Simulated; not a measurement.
# Ni4Ho2, r2SCAN: a self-consistent calculation at fixed positions

Program: an electronic-structure code (development build), plane waves with its own PAW datasets. The cell is a known structure type with other elements put in, at an estimated volume. It was generated, and needn't be a real material.

## Input

Lengths are in Å, energies in eV and positions fractional. Keys for the starting density, mixing and convergence are left out.

```yaml
crystal:
  lattice:
    - [0.0, 3.632462, 3.632462]
    - [3.632462, 0.0, 3.632462]
    - [3.632462, 3.632462, 0.0]
  atoms:
    - { symbol: Ni, position: [0.625, 0.625, 0.625] }
    - { symbol: Ni, position: [0.125, 0.625, 0.625] }
    - { symbol: Ni, position: [0.625, 0.625, 0.125] }
    - { symbol: Ni, position: [0.625, 0.125, 0.625] }
    - { symbol: Ho, position: [0.0, 0.0, 0.0] }
    - { symbol: Ho, position: [0.25, 0.25, 0.25] }
kpoints:
  mp_grid: { grid: [4, 4, 4], shift: [0.0, 0.0, 0.0] }
magnetization:
  spin_polarized: false
scf:
  occupations: { method: fermi_dirac }
  lower_state_search: standard
hamiltonian:
  pseudopotentials: { kind: paw }
  xc: r2scan
basis:
  ecutwfc: 500
```

## Result

- Free energy: -46039.0373 eV per cell, -7673.1729 eV per atom (its zero depends on the PAW datasets)
- Energy extrapolated to zero smearing: -46038.5978 eV per cell
- Valence electrons: 114
- k-points at the start of the run: 36 (the crystal's symmetry wasn't imposed)
- Spin: not polarised

Electrons near each atom are the smooth valence density's integral over a sphere (radii in Å: Ni 1.38, Ho 1.40). The spheres may overlap, only waves up to 11 Å⁻¹ are summed, and the values aren't ionic charges.

| Atom | Electrons |
|---|---|
| Ni 1 | 17.71 |
| Ni 2 | 17.71 |
| Ni 3 | 17.71 |
| Ni 4 | 17.71 |
| Ho 5 | 19.06 |
| Ho 6 | 19.06 |

Long-wave Fourier components of the smooth valence density, as its integral over the cell times exp(-iG·r), in electrons:

| h k l | d, Å | Re | Im |
|---|---|---|---|
| 0 0 1 | 4.194 | -5.63 | 5.63 |
| 0 1 0 | 4.194 | -5.63 | 5.63 |
| 1 0 0 | 4.194 | -5.63 | 5.63 |
| 1 1 1 | 4.194 | -5.63 | -5.63 |
| 0 1 -1 | 2.568 | 24.0 | 0.00 |
| 1 0 -1 | 2.568 | 24.0 | 0.00 |
| 1 1 2 | 2.568 | 24.0 | 0.00 |
| 1 2 1 | 2.568 | 24.0 | 0.00 |
| 1 -1 0 | 2.568 | 24.0 | 0.00 |
| 2 1 1 | 2.568 | 24.0 | 0.00 |
| 0 1 2 | 2.191 | 26.3 | 26.3 |
| 0 2 1 | 2.191 | 26.3 | 26.3 |
| 1 0 2 | 2.191 | 26.3 | 26.3 |
| 1 1 -1 | 2.191 | 26.3 | -26.3 |

This state isn't known to be the ground state.
